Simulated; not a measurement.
# Ba2Y2Ag2Te6, PBE: a self-consistent calculation at fixed positions

Program: an electronic-structure code (development build), plane waves with its own PAW datasets. The cell is strained, with displaced atoms. It was generated, and needn't be a real material.

## Input

Lengths are in Å, energies in eV and positions fractional. Keys for the starting density, mixing and convergence are left out.

```yaml
crystal:
  lattice:
    - [4.427674, -0.031873, -0.05414]
    - [2.266716, -7.281468, -0.120332]
    - [0.137075, -0.142329, -11.280151]
  atoms:
    - { symbol: Ba, position: [0.677133, 0.501661, 0.758799] }
    - { symbol: Ba, position: [0.295385, 0.492554, 0.242354] }
    - { symbol: "Y", position: [0.938546, 0.016179, 0.987608] }
    - { symbol: "Y", position: [0.047129, 0.983061, 0.503063] }
    - { symbol: Ag, position: [0.460798, 0.069424, 0.756134] }
    - { symbol: Ag, position: [0.500774, 0.969035, 0.245675] }
    - { symbol: Te, position: [0.351051, 0.314501, 0.981953] }
    - { symbol: Te, position: [0.683085, 0.694452, 0.433236] }
    - { symbol: Te, position: [0.667786, 0.724666, 0.037214] }
    - { symbol: Te, position: [0.40694, 0.283665, 0.549251] }
    - { symbol: Te, position: [0.081864, 0.841944, 0.75972] }
    - { symbol: Te, position: [0.920509, 0.148003, 0.241044] }
kpoints:
  mp_grid: { grid: [4, 3, 2], shift: [0.0, 0.5, 0.0] }
magnetization:
  spin_polarized: false
scf:
  occupations: { method: fermi_dirac }
  lower_state_search: "off"
hamiltonian:
  pseudopotentials: { kind: paw }
  xc: pbe
basis:
  ecutwfc: 420
```

## Result

- Free energy: -76670.6839 eV per cell, -6389.2237 eV per atom (its zero depends on the PAW datasets)
- Energy extrapolated to zero smearing: -76670.6818 eV per cell
- Valence electrons: 176
- k-points at the start of the run: 14
- Spin: not polarised

Electrons near each atom are the smooth valence density's integral over a sphere (radii in Å: Ba 1.40, Y 1.40, Ag 1.40, Te 1.40). The spheres may overlap, only waves up to 11 Å⁻¹ are summed, and the values aren't ionic charges.

| Atom | Electrons |
|---|---|
| Ba 1 | 7.39 |
| Ba 2 | 7.40 |
| Y 3 | 8.90 |
| Y 4 | 8.74 |
| Ag 5 | 18.08 |
| Ag 6 | 18.21 |
| Te 7 | 14.22 |
| Te 8 | 14.19 |
| Te 9 | 14.22 |
| Te 10 | 14.19 |
| Te 11 | 14.33 |
| Te 12 | 14.37 |

Long-wave Fourier components of the smooth valence density, as its integral over the cell times exp(-iG·r), in electrons:

| h k l | d, Å | Re | Im |
|---|---|---|---|
| 0 0 1 | 11.275 | 5.48 | -2.46 |
| 0 1 0 | 7.263 | 36.3 | -3.31 |
| 0 1 1 | 6.177 | 2.27 | -0.46 |
| 0 1 -1 | 6.037 | -0.75 | -0.01 |
| 0 0 2 | 5.638 | -11.8 | 0.76 |
| 0 1 2 | 4.509 | -37.8 | 0.32 |
| 0 1 -2 | 4.400 | -19.4 | 1.99 |
| 1 1 0 | 4.251 | -19.4 | 7.30 |
| 1 0 0 | 4.218 | -27.7 | 1.64 |
| 1 1 1 | 4.018 | -18.5 | 8.29 |
| 1 0 1 | 3.971 | 15.9 | 1.02 |
| 1 1 -1 | 3.938 | 13.0 | -1.67 |
| 1 0 -1 | 3.930 | -14.0 | 1.70 |
| 0 0 3 | 3.758 | 0.66 | -3.15 |

This state isn't known to be the ground state.
